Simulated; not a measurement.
# LaRuYSi2, r2SCAN: a self-consistent calculation at fixed positions

Program: an electronic-structure code (development build), plane waves with its own PAW datasets. The cell is a crystal's, with a point defect. It was generated, and needn't be a real material.

## Input

Lengths are in Å, energies in eV and positions fractional. Keys for the starting density, mixing and convergence are left out.

```yaml
crystal:
  lattice:
    - [0.042074, 4.403797, 0.003511]
    - [4.464159, 0.042074, -0.054006]
    - [2.316794, 2.218795, -5.239765]
  atoms:
    - { symbol: La, position: [0.010727, 0.022074, 0.982573] }
    - { symbol: Ru, position: [0.736167, 0.209791, 0.537873] }
    - { symbol: "Y", position: [0.23365, 0.723299, 0.51649] }
    - { symbol: Si, position: [0.377957, 0.368828, 0.250401] }
    - { symbol: Si, position: [0.590123, 0.61748, 0.759977] }
kpoints:
  mp_grid: { grid: [5, 5, 4], shift: [0.0, 0.5, 0.5] }
magnetization:
  spin_polarized: false
scf:
  occupations: { method: fermi_dirac }
  lower_state_search: "off"
hamiltonian:
  pseudopotentials: { kind: paw }
  xc: r2scan
basis:
  ecutwfc: 500
```

## Result

- Free energy: -17295.2600 eV per cell, -3459.0520 eV per atom (its zero depends on the PAW datasets)
- Energy extrapolated to zero smearing: -17295.1997 eV per cell
- Valence electrons: 46
- k-points at the start of the run: 50
- Spin: not polarised

Electrons near each atom are the smooth valence density's integral over a sphere (radii in Å: La 1.40, Ru 1.40, Y 1.40, Si 1.40). The spheres may overlap, only waves up to 11 Å⁻¹ are summed, and the values aren't ionic charges.

| Atom | Electrons |
|---|---|
| La 1 | 8.21 |
| Ru 2 | 15.17 |
| Y 3 | 9.32 |
| Si 4 | 3.46 |
| Si 5 | 3.71 |

Long-wave Fourier components of the smooth valence density, as its integral over the cell times exp(-iG·r), in electrons:

| h k l | d, Å | Re | Im |
|---|---|---|---|
| 0 0 1 | 5.213 | -13.7 | 4.88 |
| 0 1 1 | 4.139 | 3.35 | 4.80 |
| 0 1 0 | 4.067 | 4.89 | -5.67 |
| 1 0 0 | 4.059 | 2.43 | 4.22 |
| 1 0 1 | 4.053 | 1.56 | -4.79 |
| 1 1 1 | 3.164 | -8.83 | -2.10 |
| 1 -1 0 | 3.105 | -8.78 | 2.48 |
| 0 1 2 | 2.775 | 2.79 | -3.68 |
| 1 0 -1 | 2.731 | 6.09 | -4.14 |
| 1 0 2 | 2.725 | 7.39 | 4.01 |
| 1 1 2 | 2.724 | 16.5 | -0.84 |
| 0 1 -1 | 2.710 | 1.37 | 2.46 |
| 1 -1 -1 | 2.689 | 16.6 | 0.69 |
| 1 1 0 | 2.686 | 15.9 | 3.51 |

This state isn't known to be the ground state.
